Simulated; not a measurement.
# Rb2O2Cu, LDA +U with spin-orbit coupling: a self-consistent calculation at fixed positions

Program: an electronic-structure code (development build), plane waves with its own PAW datasets. The cell is a known structure type with other elements put in, at an estimated volume. It was generated, and needn't be a real material.

## Input

Lengths are in Å, energies in eV and positions fractional. Keys for the starting density, mixing and convergence are left out.

```yaml
crystal:
  lattice:
    - [0.0, 4.215044, 0.0]
    - [4.215044, 0.0, 0.0]
    - [2.107522, 2.107522, -6.650381]
  atoms:
    - { symbol: Rb, position: [0.3451, 0.3451, 0.3098] }
    - { symbol: Rb, position: [0.6549, 0.6549, 0.6902] }
    - { symbol: O, position: [0.1273, 0.1273, 0.7454] }
    - { symbol: O, position: [0.8727, 0.8727, 0.2546] }
    - { symbol: Cu, position: [0.0, 0.0, 0.0], spin: 1, spin_axis: [0.28919, 0.28919, -0.91255] }
kpoints:
  mp_grid: { grid: [5, 5, 3], shift: [0.0, 0.0, 0.0] }
magnetization:
  noncollinear: true
  spin_orbit: true
scf:
  occupations: { method: gaussian, width: 0.0687 }
hamiltonian:
  pseudopotentials: { kind: paw_fr }
  xc: lda
  hubbard:
    projectors: all-electron-ortho-atomic
    sites: [{ species: Cu, l: d, u_eff: 3.03 }]
basis:
  ecutwfc: 420
```

## Result

- Free energy: -14008.1910 eV per cell, -2801.6382 eV per atom (its zero depends on the PAW datasets)
- Energy extrapolated to zero smearing: -14008.1878 eV per cell
- Valence electrons: 49
- k-points at the start of the run: 24
- Spin: spinor wavefunctions
- Total spin moment of the cell: about (0.0, 0.0, -1.0) μB

Electrons near each atom are the smooth valence density's integral over a sphere (radii in Å: Rb 1.40, O 0.95, Cu 1.40). The spheres may overlap, only waves up to 11 Å⁻¹ are summed, and the values aren't ionic charges. The spin moments are the program's own, under a smooth weight round each atom that overlaps its neighbours', so an atom can show some of a neighbour's spin and they needn't add up to the total.

| Atom | Electrons | Spin moment (x, y, z), μB |
|---|---|---|
| Rb 1 | 7.45 | 0.00, 0.00, 0.00 |
| Rb 2 | 7.45 | 0.00, 0.00, 0.00 |
| O 3 | 5.58 | 0.00, 0.00, -0.35 |
| O 4 | 5.58 | 0.00, 0.00, -0.35 |
| Cu 5 | 19.85 | 0.00, 0.00, -0.38 |

Eigenvalues of the Hubbard occupation matrices (spin and orbital together):

- Cu 5 3d: 0.73 0.87 0.88 0.96 0.99 0.99 1.00 1.00 1.00 1.00

Long-wave Fourier components of the smooth valence density, as its integral over the cell times exp(-iG·r), in electrons:

| h k l | d, Å | Re | Im |
|---|---|---|---|
| 0 0 1 | 6.650 | 12.0 | 0.00 |
| 0 1 0 | 4.018 | 17.1 | 0.00 |
| 0 1 1 | 4.018 | 17.1 | 0.00 |
| 1 0 0 | 4.018 | 17.1 | 0.00 |
| 1 0 1 | 4.018 | 17.1 | 0.00 |
| 0 0 2 | 3.325 | -1.48 | 0.00 |
| 0 1 2 | 3.055 | 16.2 | 0.00 |
| 0 1 -1 | 3.055 | 16.2 | 0.00 |
| 1 0 2 | 3.055 | 16.2 | 0.00 |
| 1 0 -1 | 3.055 | 16.2 | 0.00 |
| 1 1 1 | 2.981 | 31.6 | 0.00 |
| 1 -1 0 | 2.981 | 31.6 | 0.00 |
| 1 1 0 | 2.720 | 10.8 | 0.00 |
| 1 1 2 | 2.720 | 10.8 | 0.00 |

This state isn't known to be the ground state.
